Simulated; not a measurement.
# NiCl2, a composed functional: a self-consistent calculation at fixed positions

Program: an electronic-structure code (development build), plane waves with its own PAW datasets. The cell matches entry 2310380 of the Crystallography Open Database, at 1.049 times its volume per atom.

## Input

Lengths are in Å, energies in eV and positions fractional. Keys for the starting density, mixing and convergence are left out.

```yaml
crystal:
  lattice:
    - [1.76954286, 1.02165063, 5.89339569]
    - [-1.76954286, 1.02165063, 5.89339569]
    - [0.0, -2.04329109, 5.89339569]
  atoms:
    - { symbol: Ni, position: [0.0, 0.0, 0.0], spin: 2.0 }
    - { symbol: Cl, position: [0.2551, 0.2551, 0.2551], spin: 0.0 }
    - { symbol: Cl, position: [0.7449, 0.7449, 0.7449], spin: 0.0 }
kpoints:
  mp_grid: { grid: [4, 4, 4], shift: [0, 0, 0] }
magnetization:
  spin_polarized: true
scf:
  occupations: { method: fermi_dirac, width: 0.0151 }
hamiltonian:
  pseudopotentials: { kind: paw }
  xc: { exchange: pbesol, correlation: pbesol, exx: { coeff: 0.444 } }
basis:
  ecutwfc: 420
```

## Result

The hybrid ran on the mesh above. Its free energy and density were then corrected to a 6×6×6 mesh, by adding the change that a PBEsol run showed between the two meshes.

- Free energy: -7968.2290 eV per cell, -2656.0763 eV per atom (its zero depends on the PAW datasets)
- Valence electrons: 32
- k-points at the start of the run: 13
- Spin: collinear
- Total spin moment of the cell: about 2.0 μB

Electrons near each atom are the smooth valence density's integral over a sphere (radii in Å: Ni 1.38, Cl 1.28). The spheres may overlap, only waves up to 11 Å⁻¹ are summed, and the values aren't ionic charges. The spin moments are the program's own, from other spheres that don't overlap.

| Atom | Electrons | Spin moment, μB |
|---|---|---|
| Ni 1 | 17.01 | 1.79 |
| Cl 2 | 6.27 | 0.10 |
| Cl 3 | 6.27 | 0.10 |

Long-wave Fourier components of the smooth valence density, as its integral over the cell times exp(-iG·r), in electrons:

| h k l | d, Å | Re | Im |
|---|---|---|---|
| 1 1 1 | 5.893 | 17.4 | 0.00 |
| 0 1 0 | 3.020 | 13.2 | 0.00 |
| 1 0 0 | 3.020 | 13.2 | 0.00 |
| 0 0 1 | 3.020 | 13.2 | 0.00 |
| 2 2 2 | 2.947 | 6.66 | 0.00 |
| 0 1 1 | 2.896 | 6.52 | 0.00 |
| 1 0 1 | 2.896 | 6.52 | 0.00 |
| 1 1 0 | 2.896 | 6.52 | 0.00 |
| 1 1 2 | 2.519 | 17.4 | 0.00 |
| 1 2 1 | 2.519 | 17.4 | 0.00 |
| 2 1 1 | 2.519 | 17.4 | 0.00 |
| 1 2 2 | 2.316 | 10.9 | 0.00 |
| 2 1 2 | 2.316 | 10.9 | 0.00 |
| 2 2 1 | 2.316 | 10.9 | 0.00 |

This state isn't known to be the ground state.
